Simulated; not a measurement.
# Er3Ge2, r2SCAN: a self-consistent calculation at fixed positions

Program: an electronic-structure code (development build), plane waves with its own PAW datasets. The system is an isolated atom, molecule or cluster in a periodic box.

## Input

Lengths are in Å, energies in eV and positions fractional. Keys for the starting density, mixing and convergence are left out.

```yaml
crystal:
  lattice:
    - [9.511341, 0.0, 0.0]
    - [0.0, 14.462322, 0.0]
    - [0.0, 0.0, 11.327836]
  atoms:
    - { symbol: Er, position: [0.515111486, 0.497062493, 0.465213497] }
    - { symbol: Ge, position: [0.563991509, 0.620990351, 0.671549891] }
    - { symbol: Er, position: [0.607714396, 0.257263604, 0.402437486] }
    - { symbol: Er, position: [0.608821797, 0.742736396, 0.46492065] }
    - { symbol: Ge, position: [0.391178203, 0.652070734, 0.328450109] }
kpoints:
  mp_grid: { grid: [1, 1, 1], shift: [0.0, 0.0, 0.0] }
magnetization:
  spin_polarized: false
scf:
  occupations: { method: fermi_dirac }
  lower_state_search: standard
hamiltonian:
  pseudopotentials: { kind: paw }
  xc: r2scan
basis:
  ecutwfc: 500
```

## Result

- Free energy: -44887.5310 eV per cell, -8977.5062 eV per atom (its zero depends on the PAW datasets)
- Energy extrapolated to zero smearing: -44886.8829 eV per cell
- Valence electrons: 94
- k-points at the start of the run: 1
- Spin: not polarised

Electrons near each atom are the smooth valence density's integral over a sphere (radii in Å: Er 1.40, Ge 1.40). The spheres may overlap, only waves up to 11 Å⁻¹ are summed, and the values aren't ionic charges.

| Atom | Electrons |
|---|---|
| Er 1 | 19.91 |
| Ge 2 | 12.58 |
| Er 3 | 19.91 |
| Er 4 | 19.92 |
| Ge 5 | 12.60 |

Long-wave Fourier components of the smooth valence density, as its integral over the cell times exp(-iG·r), in electrons:

| h k l | d, Å | Re | Im |
|---|---|---|---|
| 0 1 0 | 14.462 | -41.6 | 20.7 |
| 0 0 1 | 11.328 | -71.1 | -21.2 |
| 1 0 0 | 9.511 | -75.8 | 24.5 |
| 0 1 1 | 8.918 | 24.2 | -9.02 |
| 0 1 -1 | 8.918 | 36.0 | -15.9 |
| 1 1 0 | 7.947 | 39.8 | -18.6 |
| 1 -1 0 | 7.947 | 33.2 | 14.4 |
| 1 0 1 | 7.284 | 56.2 | -7.78 |
| 1 0 -1 | 7.284 | 59.4 | -37.8 |
| 0 2 0 | 7.231 | -23.4 | -25.0 |
| 1 1 1 | 6.506 | -14.8 | -3.43 |
| 1 1 -1 | 6.506 | -38.8 | 27.8 |
| 1 -1 1 | 6.506 | -26.5 | 3.68 |
| 1 -1 -1 | 6.506 | -28.5 | -18.3 |

This state isn't known to be the ground state.
